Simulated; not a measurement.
# Cd4Ni12N4, PBE: a self-consistent calculation at fixed positions

Program: an electronic-structure code (development build), plane waves with its own PAW datasets. The cell is disordered. It was generated, and needn't be a real material.

## Input

Lengths are in Å, energies in eV and positions fractional. Keys for the starting density, mixing and convergence are left out.

```yaml
crystal:
  lattice:
    - [6.236634, -0.348181, 0.778501]
    - [1.250121, 6.649702, -0.349517]
    - [0.326333, -0.069618, 5.937441]
  atoms:
    - { symbol: Cd, position: [0.173013, 0.720805, 0.537846], spin: 0.0 }
    - { symbol: Cd, position: [0.502252, 0.995633, 0.043485], spin: 0.0 }
    - { symbol: Cd, position: [0.789468, 0.859235, 0.287992], spin: 0.0 }
    - { symbol: Cd, position: [0.190619, 0.344628, 0.629188], spin: 0.0 }
    - { symbol: Ni, position: [0.920115, 0.91485, 0.873248], spin: 2.0 }
    - { symbol: Ni, position: [0.238382, 0.659208, 0.931977], spin: -2.0 }
    - { symbol: Ni, position: [0.555979, 0.531471, 0.387764], spin: 2.0 }
    - { symbol: Ni, position: [0.83469, 0.553224, 0.616885], spin: -2.0 }
    - { symbol: Ni, position: [0.56598, 0.184395, 0.438744], spin: 2.0 }
    - { symbol: Ni, position: [0.360372, 0.352999, 0.158309], spin: -2.0 }
    - { symbol: Ni, position: [0.999497, 0.519163, 0.221112], spin: 2.0 }
    - { symbol: Ni, position: [0.018137, 0.072358, 0.469676], spin: -2.0 }
    - { symbol: Ni, position: [0.512947, 0.793957, 0.676926], spin: 2.0 }
    - { symbol: Ni, position: [0.910809, 0.260265, 0.982608], spin: -2.0 }
    - { symbol: Ni, position: [0.658654, 0.63385, 0.010236], spin: 2.0 }
    - { symbol: Ni, position: [0.527221, 0.400159, 0.776263], spin: -2.0 }
    - { symbol: "N", position: [0.727766, 0.999972, 0.638921], spin: 0.0 }
    - { symbol: "N", position: [0.274383, 0.029648, 0.798822], spin: 0.0 }
    - { symbol: "N", position: [0.148867, 0.067624, 0.083547], spin: 0.0 }
    - { symbol: "N", position: [0.145789, 0.849949, 0.21845], spin: 0.0 }
kpoints:
  mp_grid: { grid: [3, 3, 3], shift: [0.0, 0.0, 0.0] }
magnetization:
  spin_polarized: true
scf:
  occupations: { method: cold, width: 0.2816 }
hamiltonian:
  pseudopotentials: { kind: paw }
  xc: pbe
basis:
  ecutwfc: 420
```

## Result

- Free energy: -104613.6388 eV per cell, -5230.6819 eV per atom (its zero depends on the PAW datasets)
- Energy extrapolated to zero smearing: -104613.7238 eV per cell
- Valence electrons: 316
- k-points at the start of the run: 14
- Spin: collinear

Electrons near each atom are the smooth valence density's integral over a sphere (radii in Å: Cd 1.40, Ni 1.38, N 1.02). The spheres may overlap, only waves up to 11 Å⁻¹ are summed, and the values aren't ionic charges. The spin moments are the program's own, from other spheres that don't overlap.

| Atom | Electrons | Spin moment, μB |
|---|---|---|
| Cd 1 | 19.25 | 0.00 |
| Cd 2 | 19.16 | 0.00 |
| Cd 3 | 19.33 | 0.00 |
| Cd 4 | 19.08 | 0.01 |
| Ni 5 | 17.76 | -0.20 |
| Ni 6 | 17.84 | -0.35 |
| Ni 7 | 17.79 | -0.55 |
| Ni 8 | 17.77 | -0.49 |
| Ni 9 | 17.75 | -0.36 |
| Ni 10 | 17.62 | -0.53 |
| Ni 11 | 17.67 | -0.60 |
| Ni 12 | 17.77 | 0.02 |
| Ni 13 | 18.06 | -0.24 |
| Ni 14 | 17.45 | -0.48 |
| Ni 15 | 17.73 | -0.50 |
| Ni 16 | 17.76 | -0.57 |
| N 17 | 4.70 | -0.04 |
| N 18 | 4.61 | -0.04 |
| N 19 | 4.72 | -0.01 |
| N 20 | 4.79 | -0.02 |

Long-wave Fourier components of the smooth valence density, as its integral over the cell times exp(-iG·r), in electrons:

| h k l | d, Å | Re | Im |
|---|---|---|---|
| 0 1 0 | 6.705 | -21.5 | 17.8 |
| 1 0 0 | 6.138 | -6.66 | 8.58 |
| 0 0 1 | 5.834 | -2.86 | 7.59 |
| 1 1 0 | 4.863 | 1.46 | 15.8 |
| 1 0 1 | 4.688 | 4.57 | -3.33 |
| 0 1 -1 | 4.578 | 14.6 | 5.98 |
| 1 -1 0 | 4.253 | 25.6 | 5.83 |
| 0 1 1 | 4.244 | -2.33 | 0.37 |
| 1 1 1 | 3.918 | 12.2 | 9.38 |
| 1 0 -1 | 3.882 | -13.4 | 5.60 |
| 1 -1 1 | 3.770 | -15.4 | 8.66 |
| 1 1 -1 | 3.577 | -25.4 | -26.5 |
| 0 2 0 | 3.352 | 11.7 | 4.94 |
| 1 -1 -1 | 3.178 | 2.26 | 16.3 |

This state isn't known to be the ground state.
